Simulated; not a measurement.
# B2La2P4K4, PBE: a self-consistent calculation at fixed positions

Program: an electronic-structure code (development build), plane waves with its own PAW datasets. The cell is a known structure type with other elements put in, then strained and with its atoms displaced. It was generated, and needn't be a real material.

## Input

Lengths are in Å, energies in eV and positions fractional. Keys for the starting density, mixing and convergence are left out.

```yaml
crystal:
  lattice:
    - [0.029827, 5.025614, -0.005487]
    - [6.312432, -2.475363, -0.046896]
    - [0.03264, 2.523801, -10.462717]
  atoms:
    - { symbol: B, position: [0.501391, 0.996165, 0.995731] }
    - { symbol: La, position: [0.293735, 0.455527, 0.857024] }
    - { symbol: La, position: [0.682262, 0.551322, 0.14294] }
    - { symbol: P, position: [0.453765, 0.29548, 0.376398] }
    - { symbol: P, position: [0.536832, 0.693271, 0.618153] }
    - { symbol: K, position: [0.020389, 0.869403, 0.822077] }
    - { symbol: K, position: [0.97483, 0.154046, 0.176979] }
    - { symbol: B, position: [0.500106, 0.454636, 0.503245] }
    - { symbol: P, position: [0.334157, 0.749676, 0.086534] }
    - { symbol: P, position: [0.653233, 0.217141, 0.896145] }
    - { symbol: K, position: [0.196808, 0.769057, 0.413609] }
    - { symbol: K, position: [0.796468, 0.228455, 0.607456] }
kpoints:
  mp_grid: { grid: [4, 3, 2], shift: [0.5, 0.5, 0.5] }
magnetization:
  spin_polarized: false
scf:
  occupations: { method: fermi_dirac }
  lower_state_search: "off"
hamiltonian:
  pseudopotentials: { kind: paw }
  xc: pbe
basis:
  ecutwfc: 420
```

## Result

- Free energy: -21989.0984 eV per cell, -1832.4249 eV per atom (its zero depends on the PAW datasets)
- Energy extrapolated to zero smearing: -21988.9755 eV per cell
- Valence electrons: 84
- k-points at the start of the run: 12
- Spin: not polarised

Electrons near each atom are the smooth valence density's integral over a sphere (radii in Å: B 1.15, La 1.40, P 1.39, K 1.40). The spheres may overlap, only waves up to 11 Å⁻¹ are summed, and the values aren't ionic charges.

| Atom | Electrons |
|---|---|
| B 1 | 3.09 |
| La 2 | 8.28 |
| La 3 | 8.31 |
| P 4 | 4.86 |
| P 5 | 4.55 |
| K 6 | 7.87 |
| K 7 | 7.86 |
| B 8 | 3.02 |
| P 9 | 4.82 |
| P 10 | 4.86 |
| K 11 | 7.84 |
| K 12 | 7.87 |

Long-wave Fourier components of the smooth valence density, as its integral over the cell times exp(-iG·r), in electrons:

| h k l | d, Å | Re | Im |
|---|---|---|---|
| 0 0 1 | 10.460 | 6.99 | 1.40 |
| 0 1 0 | 6.327 | -6.48 | -0.97 |
| 0 1 1 | 5.436 | 1.12 | 1.51 |
| 0 1 -1 | 5.391 | -0.66 | -0.86 |
| 0 0 2 | 5.230 | 0.73 | -0.40 |
| 1 0 1 | 4.581 | 1.17 | 0.67 |
| 1 0 0 | 4.571 | -1.82 | -0.40 |
| 1 -1 0 | 4.542 | 0.36 | 1.05 |
| 1 -1 1 | 4.539 | 2.55 | 1.21 |
| 0 1 2 | 4.050 | -6.23 | 3.42 |
| 0 1 -2 | 4.012 | 3.01 | 0.84 |
| 1 0 2 | 3.901 | 9.51 | -1.35 |
| 1 0 -1 | 3.882 | 1.63 | -0.32 |
| 1 -1 -1 | 3.873 | 8.57 | 2.68 |

This state isn't known to be the ground state.
